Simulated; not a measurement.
# RuZr, r2SCAN: a self-consistent calculation at fixed positions

Program: an electronic-structure code (development build), plane waves with its own PAW datasets. The cell is a known structure type with other elements put in, at an estimated volume. It was generated, and needn't be a real material.

## Input

Lengths are in Å, energies in eV and positions fractional. Keys for the starting density, mixing and convergence are left out.

```yaml
crystal:
  lattice:
    - [3.095432, 0.0, 0.0]
    - [0.0, 3.095432, 0.0]
    - [0.0, 0.0, 3.095432]
  atoms:
    - { symbol: Ru, position: [0.5, 0.5, 0.5] }
    - { symbol: Zr, position: [0.0, 0.0, 0.0] }
kpoints:
  mp_grid: { grid: [6, 6, 6], shift: [0.5, 0.5, 0.5] }
magnetization:
  spin_polarized: false
scf:
  occupations: { method: fermi_dirac }
  lower_state_search: "off"
hamiltonian:
  pseudopotentials: { kind: paw }
  xc: r2scan
basis:
  ecutwfc: 500
```

## Result

- Free energy: -10086.6810 eV per cell, -5043.3405 eV per atom (its zero depends on the PAW datasets)
- Energy extrapolated to zero smearing: -10086.6772 eV per cell
- Valence electrons: 28
- k-points at the start of the run: 10
- Spin: not polarised

Electrons near each atom are the smooth valence density's integral over a sphere (radii in Å: Ru 1.40, Zr 1.40). The spheres may overlap, only waves up to 11 Å⁻¹ are summed, and the values aren't ionic charges.

| Atom | Electrons |
|---|---|
| Ru 1 | 15.63 |
| Zr 2 | 10.58 |

Long-wave Fourier components of the smooth valence density, as its integral over the cell times exp(-iG·r), in electrons:

| h k l | d, Å | Re | Im |
|---|---|---|---|
| 0 0 1 | 3.095 | -3.82 | 0.00 |
| 0 1 0 | 3.095 | -3.82 | 0.00 |
| 1 0 0 | 3.095 | -3.82 | 0.00 |
| 0 1 1 | 2.189 | 10.4 | 0.00 |
| 0 1 -1 | 2.189 | 10.4 | 0.00 |
| 1 0 1 | 2.189 | 10.4 | 0.00 |
| 1 0 -1 | 2.189 | 10.4 | 0.00 |
| 1 1 0 | 2.189 | 10.4 | 0.00 |
| 1 -1 0 | 2.189 | 10.4 | 0.00 |
| 1 1 1 | 1.787 | -2.18 | 0.00 |
| 1 1 -1 | 1.787 | -2.18 | 0.00 |
| 1 -1 1 | 1.787 | -2.18 | 0.00 |
| 1 -1 -1 | 1.787 | -2.18 | 0.00 |
| 0 0 2 | 1.548 | 4.88 | 0.00 |

This state isn't known to be the ground state.
